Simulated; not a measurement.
# Ti4O4Cl4, r2SCAN +U: a self-consistent calculation at fixed positions

Program: an electronic-structure code (development build), plane waves with its own PAW datasets. The cell is a known structure type with other elements put in, at an estimated volume. It was generated, and needn't be a real material.

## Input

Lengths are in Å, energies in eV and positions fractional. Keys for the starting density, mixing and convergence are left out.

```yaml
crystal:
  lattice:
    - [3.67557721, 3.66542341, 0.0]
    - [0.0, 3.66542341, 7.78775552]
    - [3.67557721, 0.0, 7.78775552]
  atoms:
    - { symbol: Ti, position: [0.215, 0.285, 0.785], spin: 1.0 }
    - { symbol: Ti, position: [0.715, 0.785, 0.285], spin: 1.0 }
    - { symbol: Ti, position: [0.285, 0.715, 0.215], spin: 1.0 }
    - { symbol: Ti, position: [0.785, 0.215, 0.715], spin: 1.0 }
    - { symbol: O, position: [0.03, 0.97, 0.97] }
    - { symbol: O, position: [0.53, 0.47, 0.47] }
    - { symbol: O, position: [0.47, 0.03, 0.03] }
    - { symbol: O, position: [0.97, 0.53, 0.53] }
    - { symbol: Cl, position: [0.35, 0.65, 0.65] }
    - { symbol: Cl, position: [0.85, 0.15, 0.15] }
    - { symbol: Cl, position: [0.15, 0.35, 0.35] }
    - { symbol: Cl, position: [0.65, 0.85, 0.85] }
kpoints:
  mp_grid: { grid: [4, 4, 4], shift: [0.5, 0.5, 0.0] }
magnetization:
  spin_polarized: true
scf:
  occupations: { method: fermi_dirac }
  lower_state_search: full
hamiltonian:
  pseudopotentials: { kind: paw }
  xc: r2scan
  hubbard:
    projectors: all-electron-ortho-atomic
    sites: [{ species: Ti, l: d, u: 3.77, j: 0.85 }]
basis:
  ecutwfc: 500
```

## Result

- Free energy: -16635.6549 eV per cell, -1386.3046 eV per atom (its zero depends on the PAW datasets)
- Energy extrapolated to zero smearing: -16635.6513 eV per cell
- Valence electrons: 100
- k-points at the start of the run: 32 (the crystal's symmetry wasn't imposed)
- Spin: collinear
- Total spin moment of the cell: about 0.0 μB

Electrons near each atom are the smooth valence density's integral over a sphere (radii in Å: Ti 1.40, O 0.95, Cl 1.28). The spheres may overlap, only waves up to 11 Å⁻¹ are summed, and the values aren't ionic charges. The spin moments are the program's own, from other spheres that don't overlap.

| Atom | Electrons | Spin moment, μB |
|---|---|---|
| Ti 1 | 11.79 | -0.63 |
| Ti 2 | 11.79 | -0.63 |
| Ti 3 | 11.79 | 0.63 |
| Ti 4 | 11.79 | 0.63 |
| O 5 | 5.96 | -0.03 |
| O 6 | 5.96 | -0.03 |
| O 7 | 5.96 | 0.03 |
| O 8 | 5.96 | 0.03 |
| Cl 9 | 6.24 | 0.01 |
| Cl 10 | 6.24 | 0.01 |
| Cl 11 | 6.24 | -0.01 |
| Cl 12 | 6.24 | -0.01 |

Long-wave Fourier components of the smooth valence density, as its integral over the cell times exp(-iG·r), in electrons:

| h k l | d, Å | Re | Im |
|---|---|---|---|
| 0 1 1 | 7.788 | 52.5 | 0.00 |
| 0 2 2 | 3.894 | 21.2 | 0.00 |
| 1 1 2 | 3.324 | 0.00 | -21.4 |
| 1 -1 0 | 3.324 | 0.00 | 21.4 |
| 1 0 -1 | 3.316 | 0.00 | -4.81 |
| 1 2 1 | 3.316 | 0.00 | 4.81 |
| 1 2 3 | 2.673 | 0.00 | -2.36 |
| 1 -2 -1 | 2.673 | 0.00 | 2.36 |
| 1 3 2 | 2.669 | 0.00 | 38.2 |
| 1 -1 -2 | 2.669 | 0.00 | -38.2 |
| 0 3 3 | 2.596 | 22.1 | 0.00 |
| 0 1 -1 | 2.595 | 1.72 | 0.00 |
| 2 1 1 | 2.595 | 1.72 | 0.00 |
| 0 0 2 | 2.462 | -10.5 | 0.00 |

This state isn't known to be the ground state.
